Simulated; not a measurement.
# Ca2OsBr6, PBE: a self-consistent calculation at fixed positions

Program: an electronic-structure code (development build), plane waves with its own PAW datasets. The cell is a known structure type with other elements put in, then strained and with its atoms displaced. It was generated, and needn't be a real material.

## Input

Lengths are in Å, energies in eV and positions fractional. Keys for the starting density, mixing and convergence are left out.

```yaml
crystal:
  lattice:
    - [-0.010091, 5.045045, 5.034831]
    - [5.100963, -0.037914, 5.062654]
    - [5.103774, 5.075679, -0.040724]
  atoms:
    - { symbol: Ca, position: [0.263791, 0.252829, 0.231867] }
    - { symbol: Ca, position: [0.751934, 0.749863, 0.742152] }
    - { symbol: Os, position: [0.986727, 0.001325, 0.004952] }
    - { symbol: Br, position: [0.761508, 0.235047, 0.245005] }
    - { symbol: Br, position: [0.253562, 0.753131, 0.238795] }
    - { symbol: Br, position: [0.242324, 0.754144, 0.75588] }
    - { symbol: Br, position: [0.761905, 0.257994, 0.750264] }
    - { symbol: Br, position: [0.247032, 0.234798, 0.763967] }
    - { symbol: Br, position: [0.75333, 0.753197, 0.254032] }
kpoints:
  mp_grid: { grid: [3, 3, 3], shift: [0.0, 0.5, 0.5] }
magnetization:
  spin_polarized: false
scf:
  occupations: { method: fermi_dirac }
  lower_state_search: "off"
hamiltonian:
  pseudopotentials: { kind: paw }
  xc: pbe
basis:
  ecutwfc: 420
```

## Result

- Free energy: -31725.5717 eV per cell, -3525.0635 eV per atom (its zero depends on the PAW datasets)
- Energy extrapolated to zero smearing: -31725.5606 eV per cell
- Valence electrons: 78
- k-points at the start of the run: 14
- Spin: not polarised

Electrons near each atom are the smooth valence density's integral over a sphere (radii in Å: Ca 1.40, Os 1.40, Br 1.40). The spheres may overlap, only waves up to 11 Å⁻¹ are summed, and the values aren't ionic charges.

| Atom | Electrons |
|---|---|
| Ca 1 | 8.13 |
| Ca 2 | 8.13 |
| Os 3 | 15.04 |
| Br 4 | 6.18 |
| Br 5 | 6.11 |
| Br 6 | 6.12 |
| Br 7 | 6.17 |
| Br 8 | 6.13 |
| Br 9 | 6.17 |

Long-wave Fourier components of the smooth valence density, as its integral over the cell times exp(-iG·r), in electrons:

| h k l | d, Å | Re | Im |
|---|---|---|---|
| 0 0 1 | 5.901 | 15.3 | -0.38 |
| 0 1 0 | 5.896 | 14.6 | -0.05 |
| 1 0 0 | 5.853 | 14.1 | 1.12 |
| 1 1 1 | 5.838 | 15.6 | 0.55 |
| 0 1 1 | 5.107 | 8.48 | -2.17 |
| 1 0 1 | 5.079 | 8.36 | -0.43 |
| 1 1 0 | 5.069 | 8.35 | 0.84 |
| 0 1 -1 | 3.612 | 15.5 | -0.81 |
| 1 -1 0 | 3.604 | 15.5 | 0.64 |
| 1 0 -1 | 3.602 | 15.3 | -1.40 |
| 1 1 2 | 3.599 | 15.5 | 0.91 |
| 1 2 1 | 3.593 | 15.5 | -0.57 |
| 2 1 1 | 3.564 | 15.4 | 2.04 |
| 0 1 2 | 3.081 | 8.57 | -0.77 |

This state isn't known to be the ground state.
